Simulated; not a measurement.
# CNH3, r2SCANh: a self-consistent calculation at fixed positions

Program: an electronic-structure code (development build), plane waves with its own PAW datasets. The system is an isolated atom, molecule or cluster in a periodic box.

## Input

Lengths are in Å, energies in eV and positions fractional. Keys for the starting density, mixing and convergence are left out.

```yaml
crystal:
  lattice:
    - [10.270756, 0.0, 0.0]
    - [0.0, 9.192412, 0.0]
    - [0.0, 0.0, 10.26315]
  atoms:
    - { symbol: C, position: [0.559865056, 0.490907668, 0.506924397], spin: 0.5 }
    - { symbol: "N", position: [0.436042654, 0.510886001, 0.517711326], spin: 0.5 }
    - { symbol: H, position: [0.606061886, 0.509724005, 0.412313976] }
    - { symbol: H, position: [0.617265588, 0.456591325, 0.587686024] }
    - { symbol: H, position: [0.382734412, 0.543408675, 0.441406004] }
kpoints:
  mp_grid: { grid: [1, 1, 1], shift: [0, 0, 0] }
magnetization:
  spin_polarized: true
scf:
  occupations: { method: gaussian, width: 0.0173 }
hamiltonian:
  pseudopotentials: { kind: paw }
  xc: r2scanh
basis:
  ecutwfc: 500
total_charge: 1
```

## Result

- Free energy: -675.7319 eV per cell, -135.1464 eV per atom (its zero depends on the PAW datasets)
- Valence electrons: 11
- k-points at the start of the run: 1
- Spin: collinear
- Total spin moment of the cell: about 1.0 μB

Electrons near each atom are the smooth valence density's integral over a sphere (radii in Å: C 1.06, N 1.02, H 0.66). The spheres may overlap, only waves up to 11 Å⁻¹ are summed, and the values aren't ionic charges. The spin moments are the program's own, from other spheres that don't overlap.

| Atom | Electrons | Spin moment, μB |
|---|---|---|
| C 1 | 4.63 | -0.02 |
| N 2 | 5.14 | 0.26 |
| H 3 | 0.81 | 0.05 |
| H 4 | 0.86 | 0.03 |
| H 5 | 0.93 | 0.02 |

Long-wave Fourier components of the smooth valence density, as its integral over the cell times exp(-iG·r), in electrons:

| h k l | d, Å | Re | Im |
|---|---|---|---|
| 1 0 0 | 10.271 | -9.45 | 0.04 |
| 0 0 1 | 10.263 | -10.3 | 0.44 |
| 0 1 0 | 9.192 | -10.4 | 0.13 |
| 1 0 1 | 7.260 | 8.85 | -0.34 |
| 1 0 -1 | 7.260 | 8.92 | 0.47 |
| 1 1 0 | 6.850 | 9.35 | -0.16 |
| 1 -1 0 | 6.850 | 8.55 | 0.08 |
| 0 1 1 | 6.847 | 9.91 | -0.54 |
| 0 1 -1 | 6.847 | 9.62 | 0.26 |
| 1 1 1 | 5.697 | -8.86 | 0.50 |
| 1 1 -1 | 5.697 | -8.71 | -0.37 |
| 1 -1 1 | 5.697 | -7.92 | 0.12 |
| 1 -1 -1 | 5.697 | -8.18 | -0.50 |
| 2 0 0 | 5.135 | 5.67 | 0.09 |

This state isn't known to be the ground state.
